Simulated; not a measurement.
# Eu2O4Rb2, PBE +U: a self-consistent calculation at fixed positions

Program: an electronic-structure code (development build), plane waves with its own PAW datasets. The cell is a known structure type with other elements put in, at an estimated volume. It was generated, and needn't be a real material.

## Input

Lengths are in Å, energies in eV and positions fractional. Keys for the starting density, mixing and convergence are left out.

```yaml
crystal:
  lattice:
    - [1.7729486, 3.07083877, 0.0]
    - [-1.7729486, 1.02361591, 6.62720949]
    - [3.5458972, -2.04722286, 6.62720949]
  atoms:
    - { symbol: Eu, position: [0.0, 0.0, 0.5] }
    - { symbol: Eu, position: [0.5, 0.5, 0.0] }
    - { symbol: O, position: [0.0, 0.446, 0.223] }
    - { symbol: O, position: [0.5, 0.946, 0.723] }
    - { symbol: O, position: [0.0, 0.554, 0.777] }
    - { symbol: O, position: [0.5, 0.054, 0.277] }
    - { symbol: Rb, position: [0.0, 0.0, 0.0] }
    - { symbol: Rb, position: [0.5, 0.5, 0.5] }
kpoints:
  mp_grid: { grid: [5, 4, 3], shift: [0.5, 0.0, 0.0] }
magnetization:
  spin_polarized: true
scf:
  occupations: { method: fermi_dirac, width: 0.0628 }
hamiltonian:
  pseudopotentials: { kind: paw }
  xc: pbe
  hubbard:
    projectors: all-electron-ortho-atomic
    sites: [{ species: Eu, l: f, u_eff: 3.08 }]
basis:
  ecutwfc: 420
```

## Result

- Free energy: -26344.6679 eV per cell, -3293.0835 eV per atom (its zero depends on the PAW datasets)
- Energy extrapolated to zero smearing: -26344.6678 eV per cell
- Valence electrons: 76
- k-points at the start of the run: 21
- Spin: collinear
- Total spin moment of the cell: about 12.0 μB

Electrons near each atom are the smooth valence density's integral over a sphere (radii in Å: Eu 1.40, O 0.95, Rb 1.40). The spheres may overlap, only waves up to 11 Å⁻¹ are summed, and the values aren't ionic charges. The spin moments are the program's own, from other spheres that don't overlap.

| Atom | Electrons | Spin moment, μB |
|---|---|---|
| Eu 1 | 14.86 | 5.93 |
| Eu 2 | 14.86 | 5.93 |
| O 3 | 5.66 | -0.07 |
| O 4 | 5.66 | -0.07 |
| O 5 | 5.66 | -0.07 |
| O 6 | 5.66 | -0.07 |
| Rb 7 | 7.50 | 0.00 |
| Rb 8 | 7.50 | 0.00 |

Long-wave Fourier components of the smooth valence density, as its integral over the cell times exp(-iG·r), in electrons:

| h k l | d, Å | Re | Im |
|---|---|---|---|
| 0 1 1 | 6.627 | -26.0 | 0.00 |
| 0 2 2 | 3.314 | 19.8 | 0.00 |
| 1 0 1 | 3.035 | -7.72 | 0.00 |
| 1 0 -1 | 3.035 | -7.72 | 0.00 |
| 0 1 -1 | 3.035 | -7.72 | 0.00 |
| 1 1 0 | 2.934 | 9.86 | 0.00 |
| 1 -1 0 | 2.934 | 9.86 | 0.00 |
| 0 0 2 | 2.934 | 9.86 | 0.00 |
| 1 1 2 | 2.612 | 36.5 | 0.00 |
| 1 -1 -2 | 2.612 | 36.5 | 0.00 |
| 0 2 0 | 2.612 | 36.5 | 0.00 |
| 1 -2 -1 | 2.430 | 1.91 | 0.00 |
| 1 2 1 | 2.430 | 1.91 | 0.00 |
| 0 1 3 | 2.430 | 1.91 | 0.00 |

This state isn't known to be the ground state.
